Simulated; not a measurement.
# Ni12As12, r2SCAN: a self-consistent calculation at fixed positions

Program: an electronic-structure code (development build), plane waves with its own PAW datasets. The cell is disordered. It was generated, and needn't be a real material.

## Input

Lengths are in Å, energies in eV and positions fractional. Keys for the starting density, mixing and convergence are left out.

```yaml
crystal:
  lattice:
    - [7.252502, -0.783388, -0.985596]
    - [0.774425, 7.743957, 0.916438]
    - [0.375198, 0.447808, 6.152259]
  atoms:
    - { symbol: Ni, position: [0.944755, 0.407527, 0.110255] }
    - { symbol: Ni, position: [0.183081, 0.762429, 0.606986] }
    - { symbol: Ni, position: [0.565471, 0.139873, 0.140538] }
    - { symbol: Ni, position: [0.898196, 0.087093, 0.24127] }
    - { symbol: Ni, position: [0.906785, 0.759321, 0.342794] }
    - { symbol: Ni, position: [0.117344, 0.329833, 0.81117] }
    - { symbol: Ni, position: [0.315045, 0.411382, 0.125895] }
    - { symbol: Ni, position: [0.855225, 0.750343, 0.734357] }
    - { symbol: Ni, position: [0.425509, 0.478128, 0.577272] }
    - { symbol: Ni, position: [0.752002, 0.454545, 0.724714] }
    - { symbol: Ni, position: [0.832578, 0.147374, 0.782913] }
    - { symbol: Ni, position: [0.511702, 0.738512, 0.744151] }
    - { symbol: As, position: [0.104596, 0.502804, 0.43246] }
    - { symbol: As, position: [0.68192, 0.886137, 0.014816] }
    - { symbol: As, position: [0.505107, 0.172766, 0.708289] }
    - { symbol: As, position: [0.576112, 0.730842, 0.361644] }
    - { symbol: As, position: [0.667075, 0.987008, 0.51713] }
    - { symbol: As, position: [0.677381, 0.315881, 0.408043] }
    - { symbol: As, position: [0.628064, 0.515312, 0.058363] }
    - { symbol: As, position: [0.30864, 0.013158, 0.955446] }
    - { symbol: As, position: [0.009486, 0.906412, 0.993746] }
    - { symbol: As, position: [0.257773, 0.7532, 0.226829] }
    - { symbol: As, position: [0.23544, 0.108923, 0.284413] }
    - { symbol: As, position: [0.099535, 0.061047, 0.62876] }
kpoints:
  mp_grid: { grid: [3, 3, 3], shift: [0.5, 0.5, 0.0] }
magnetization:
  spin_polarized: false
scf:
  occupations: { method: fermi_dirac, width: 0.0146 }
  lower_state_search: "off"
hamiltonian:
  pseudopotentials: { kind: paw }
  xc: r2scan
basis:
  ecutwfc: 500
```

## Result

- Free energy: -128506.1475 eV per cell, -5354.4228 eV per atom (its zero depends on the PAW datasets)
- Energy extrapolated to zero smearing: -128506.1427 eV per cell
- Valence electrons: 396
- k-points at the start of the run: 14
- Spin: not polarised

Electrons near each atom are the smooth valence density's integral over a sphere (radii in Å: Ni 1.38, As 1.40). The spheres may overlap, only waves up to 11 Å⁻¹ are summed, and the values aren't ionic charges.

| Atom | Electrons |
|---|---|
| Ni 1 | 17.54 |
| Ni 2 | 17.61 |
| Ni 3 | 17.84 |
| Ni 4 | 17.76 |
| Ni 5 | 17.85 |
| Ni 6 | 17.51 |
| Ni 7 | 17.42 |
| Ni 8 | 17.74 |
| Ni 9 | 17.67 |
| Ni 10 | 17.65 |
| Ni 11 | 17.99 |
| Ni 12 | 17.78 |
| As 13 | 14.25 |
| As 14 | 14.45 |
| As 15 | 14.46 |
| As 16 | 14.42 |
| As 17 | 14.54 |
| As 18 | 14.39 |
| As 19 | 14.22 |
| As 20 | 14.70 |
| As 21 | 14.70 |
| As 22 | 14.42 |
| As 23 | 14.30 |
| As 24 | 14.42 |

Long-wave Fourier components of the smooth valence density, as the integral over the cell of the density times exp(-iG·r), in electrons:

| h k l | d, Å | Re | Im |
|---|---|---|---|
| 0 1 0 | 7.687 | 11.6 | -0.98 |
| 1 0 0 | 7.336 | 5.29 | 24.3 |
| 0 0 1 | 6.044 | -3.05 | 6.70 |
| 1 -1 0 | 5.328 | 13.3 | 7.52 |
| 1 1 0 | 5.287 | 12.0 | 10.2 |
| 0 1 1 | 5.271 | 11.0 | -27.0 |
| 1 0 -1 | 4.855 | 15.8 | 6.26 |
| 1 0 1 | 4.496 | -7.45 | -0.14 |
| 1 -1 -1 | 4.438 | 4.71 | -7.00 |
| 0 1 -1 | 4.360 | 17.7 | -21.3 |
| 1 1 1 | 4.139 | 1.93 | -17.8 |
| 0 2 0 | 3.844 | -2.98 | 8.48 |
| 1 1 -1 | 3.837 | -43.5 | -20.9 |
| 2 0 0 | 3.668 | -5.22 | -15.7 |

This state isn't known to be the ground state. Spin polarisation was switched off, and a magnetic state may lie much lower.
